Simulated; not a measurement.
# Hg2Gd2Cs2Se6, PBE: a self-consistent calculation at fixed positions

Program: an electronic-structure code (development build), plane waves with its own PAW datasets. The cell is a slab in vacuum. It was generated, and needn't be a real material.

## Input

Lengths are in Å, energies in eV and positions fractional. Keys for the starting density, mixing and convergence are left out.

```yaml
crystal:
  lattice:
    - [4.290834, 0.0, 0.0]
    - [-1.811817, -7.65603, 0.0]
    - [0.0, 0.0, 23.077547]
  atoms:
    - { symbol: Hg, position: [0.511674, 0.10316, 0.188886] }
    - { symbol: Hg, position: [0.423089, 0.994907, 0.40413] }
    - { symbol: Gd, position: [0.985197, 0.064689, 0.304916] }
    - { symbol: Gd, position: [0.982271, 0.024883, 0.067309] }
    - { symbol: Cs, position: [0.233712, 0.540187, 0.182748] }
    - { symbol: Cs, position: [0.723003, 0.578604, 0.418496] }
    - { symbol: Se, position: [0.571398, 0.298084, 0.282869] }
    - { symbol: Se, position: [0.399636, 0.767046, 0.049014] }
    - { symbol: Se, position: [0.354529, 0.821654, 0.320199] }
    - { symbol: Se, position: [0.641328, 0.280323, 0.099327] }
    - { symbol: Se, position: [0.957889, 0.925179, 0.180007] }
    - { symbol: Se, position: [0.982076, 0.208569, 0.415484] }
kpoints:
  mp_grid: { grid: [4, 3, 1], shift: [0.0, 0.0, 0.0] }
magnetization:
  spin_polarized: false
scf:
  occupations: { method: fermi_dirac }
  lower_state_search: "off"
hamiltonian:
  pseudopotentials: { kind: paw }
  xc: pbe
basis:
  ecutwfc: 420
```

## Result

- Free energy: -90443.9656 eV per cell, -7536.9971 eV per atom (its zero depends on the PAW datasets)
- Energy extrapolated to zero smearing: -90443.1014 eV per cell
- Valence electrons: 190
- k-points at the start of the run: 7
- Spin: not polarised

Electrons near each atom are the smooth valence density's integral over a sphere (radii in Å: Hg 1.40, Gd 1.40, Cs 1.40, Se 1.40). The spheres may overlap, only waves up to 11 Å⁻¹ are summed, and the values aren't ionic charges.

| Atom | Electrons |
|---|---|
| Hg 1 | 18.81 |
| Hg 2 | 18.74 |
| Gd 3 | 15.92 |
| Gd 4 | 15.80 |
| Cs 5 | 6.70 |
| Cs 6 | 6.69 |
| Se 7 | 15.09 |
| Se 8 | 14.88 |
| Se 9 | 15.21 |
| Se 10 | 15.08 |
| Se 11 | 15.20 |
| Se 12 | 15.03 |

Long-wave Fourier components of the smooth valence density, as its integral over the cell times exp(-iG·r), in electrons:

| h k l | d, Å | Re | Im |
|---|---|---|---|
| 0 0 1 | 23.078 | 8.41 | -132 |
| 0 0 2 | 11.539 | -18.9 | -0.32 |
| 0 0 3 | 7.692 | 12.7 | -44.5 |
| 0 1 0 | 7.656 | 68.3 | -22.5 |
| 0 1 1 | 7.267 | -18.6 | -40.8 |
| 0 1 -1 | 7.267 | 22.6 | 57.0 |
| 0 1 2 | 6.380 | -9.21 | 14.6 |
| 0 1 -2 | 6.380 | -9.82 | 9.97 |
| 0 0 4 | 5.769 | -25.0 | -9.39 |
| 0 1 3 | 5.426 | 4.99 | -2.45 |
| 0 1 -3 | 5.426 | 7.81 | 28.6 |
| 0 0 5 | 4.615 | 6.52 | -17.5 |
| 0 1 4 | 4.608 | -3.02 | 6.94 |
| 0 1 -4 | 4.608 | -23.8 | 6.60 |

This state isn't known to be the ground state.
